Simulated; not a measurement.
# Ba2FeMoO6, PBE: a self-consistent calculation at fixed positions

Program: an electronic-structure code (development build), plane waves with its own PAW datasets. The cell is strained, with displaced atoms. It was generated, and needn't be a real material.

## Input

Lengths are in Å, energies in eV and positions fractional. Keys for the starting density, mixing and convergence are left out.

```yaml
crystal:
  lattice:
    - [-0.02487, 4.018559, 4.010865]
    - [3.96436, 0.032307, 3.953688]
    - [3.998062, 3.995084, -0.001395]
  atoms:
    - { symbol: Ba, position: [0.260873, 0.248304, 0.243934] }
    - { symbol: Ba, position: [0.755858, 0.737582, 0.751257] }
    - { symbol: Fe, position: [0.498348, 0.497078, 0.487568] }
    - { symbol: Mo, position: [0.998754, 0.010717, 0.008291] }
    - { symbol: O, position: [0.759901, 0.226681, 0.238518] }
    - { symbol: O, position: [0.252722, 0.748237, 0.251075] }
    - { symbol: O, position: [0.22665, 0.758264, 0.751626] }
    - { symbol: O, position: [0.753469, 0.25149, 0.765071] }
    - { symbol: O, position: [0.240436, 0.260892, 0.748315] }
    - { symbol: O, position: [0.761241, 0.755643, 0.238016] }
kpoints:
  mp_grid: { grid: [4, 4, 4], shift: [0.0, 0.0, 0.0] }
magnetization:
  spin_polarized: false
scf:
  occupations: { method: fermi_dirac }
  lower_state_search: "off"
hamiltonian:
  pseudopotentials: { kind: paw }
  xc: pbe
basis:
  ecutwfc: 420
```

## Result

- Free energy: -24746.9294 eV per cell, -2474.6929 eV per atom (its zero depends on the PAW datasets)
- Energy extrapolated to zero smearing: -24746.9012 eV per cell
- Valence electrons: 86
- k-points at the start of the run: 36
- Spin: not polarised

Electrons near each atom are the smooth valence density's integral over a sphere (radii in Å: Ba 1.40, Fe 1.40, Mo 1.40, O 0.95). The spheres may overlap, only waves up to 11 Å⁻¹ are summed, and the values aren't ionic charges.

| Atom | Electrons |
|---|---|
| Ba 1 | 7.44 |
| Ba 2 | 7.45 |
| Fe 3 | 16.01 |
| Mo 4 | 13.72 |
| O 5 | 5.80 |
| O 6 | 5.72 |
| O 7 | 5.66 |
| O 8 | 5.70 |
| O 9 | 5.71 |
| O 10 | 5.70 |

Long-wave Fourier components of the smooth valence density, as its integral over the cell times exp(-iG·r), in electrons:

| h k l | d, Å | Re | Im |
|---|---|---|---|
| 1 0 0 | 4.647 | -1.51 | -0.04 |
| 0 0 1 | 4.610 | -1.62 | -1.51 |
| 1 1 1 | 4.608 | -1.69 | -2.48 |
| 0 1 0 | 4.559 | -2.86 | -0.82 |
| 0 1 1 | 3.993 | 22.2 | -1.92 |
| 1 0 1 | 3.990 | 22.1 | 2.99 |
| 1 1 0 | 3.982 | 22.1 | 1.21 |
| 1 0 -1 | 2.841 | 15.7 | -0.13 |
| 2 1 1 | 2.839 | 15.4 | 2.63 |
| 1 1 2 | 2.826 | 15.4 | 0.98 |
| 1 -1 0 | 2.819 | 15.5 | 0.49 |
| 1 2 1 | 2.799 | 15.2 | -1.02 |
| 0 1 -1 | 2.799 | 15.3 | -0.08 |
| 2 1 0 | 2.421 | -3.72 | -0.54 |

This state isn't known to be the ground state.
